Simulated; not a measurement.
# In2Sb4Se8BrYb, PBE: a self-consistent calculation at fixed positions

Program: an electronic-structure code (development build), plane waves with its own PAW datasets. The cell is a crystal's, with a point defect. It was generated, and needn't be a real material.

## Input

Lengths are in Å, energies in eV and positions fractional. Keys for the starting density, mixing and convergence are left out.

```yaml
crystal:
  lattice:
    - [-0.042918, 3.858866, -0.048732]
    - [10.113629, -2.040815, 0.100375]
    - [-4.719216, 2.108624, -10.063273]
  atoms:
    - { symbol: In, position: [0.272102, 0.088577, 0.437155] }
    - { symbol: In, position: [0.649433, 0.881346, 0.571317] }
    - { symbol: Sb, position: [0.052616, 0.332764, 0.2546] }
    - { symbol: Sb, position: [0.04319, 0.684959, 0.75046] }
    - { symbol: Sb, position: [0.358196, 0.703712, 0.079558] }
    - { symbol: Sb, position: [0.719007, 0.31111, 0.905275] }
    - { symbol: Se, position: [0.218699, 0.081477, 0.648443] }
    - { symbol: Se, position: [0.841832, 0.917998, 0.349522] }
    - { symbol: Se, position: [0.687888, 0.478416, 0.13992] }
    - { symbol: Se, position: [0.328523, 0.482307, 0.842627] }
    - { symbol: Se, position: [0.46037, 0.143925, 0.220874] }
    - { symbol: Se, position: [0.492621, 0.866108, 0.794581] }
    - { symbol: Se, position: [0.053653, 0.154153, 0.965702] }
    - { symbol: Se, position: [0.805393, 0.790342, 0.006622] }
    - { symbol: Br, position: [0.864594, 0.341547, 0.520891] }
    - { symbol: Yb, position: [0.068176, 0.663983, 0.442867] }
kpoints:
  mp_grid: { grid: [5, 2, 2], shift: [0.0, 0.0, 0.5] }
magnetization:
  spin_polarized: false
scf:
  occupations: { method: fermi_dirac }
  lower_state_search: "off"
hamiltonian:
  pseudopotentials: { kind: paw }
  xc: pbe
basis:
  ecutwfc: 420
```

## Result

- Free energy: -97459.7791 eV per cell, -6091.2362 eV per atom (its zero depends on the PAW datasets)
- Energy extrapolated to zero smearing: -97459.6871 eV per cell
- Valence electrons: 245
- k-points at the start of the run: 10
- Spin: not polarised

Electrons near each atom are the smooth valence density's integral over a sphere (radii in Å: In 1.40, Sb 1.40, Se 1.40, Br 1.40, Yb 1.40). The spheres may overlap, only waves up to 11 Å⁻¹ are summed, and the values aren't ionic charges.

| Atom | Electrons |
|---|---|
| In 1 | 11.85 |
| In 2 | 11.82 |
| Sb 3 | 13.04 |
| Sb 4 | 13.30 |
| Sb 5 | 13.69 |
| Sb 6 | 13.08 |
| Se 7 | 15.19 |
| Se 8 | 15.40 |
| Se 9 | 15.12 |
| Se 10 | 15.01 |
| Se 11 | 15.05 |
| Se 12 | 15.34 |
| Se 13 | 14.96 |
| Se 14 | 15.76 |
| Br 15 | 6.09 |
| Yb 16 | 22.10 |

Long-wave Fourier components of the smooth valence density, as its integral over the cell times exp(-iG·r), in electrons:

| h k l | d, Å | Re | Im |
|---|---|---|---|
| 0 0 1 | 10.001 | 11.1 | -2.24 |
| 0 1 0 | 9.108 | 10.6 | 14.9 |
| 0 1 -1 | 8.908 | -10.4 | -16.8 |
| 0 1 1 | 5.634 | -40.5 | -6.77 |
| 0 1 -2 | 5.492 | 2.47 | 18.4 |
| 0 2 -1 | 5.043 | -12.3 | 10.0 |
| 0 0 2 | 5.000 | 6.50 | 19.0 |
| 0 2 0 | 4.554 | -19.0 | -7.94 |
| 0 2 -2 | 4.454 | -9.90 | -12.4 |
| 1 -1 1 | 3.795 | 3.06 | 14.2 |
| 0 1 2 | 3.754 | 2.15 | 13.3 |
| 1 0 0 | 3.746 | 14.3 | -7.49 |
| 0 1 -3 | 3.684 | -23.4 | -11.4 |
| 1 0 1 | 3.659 | -6.26 | 8.65 |

This state isn't known to be the ground state.
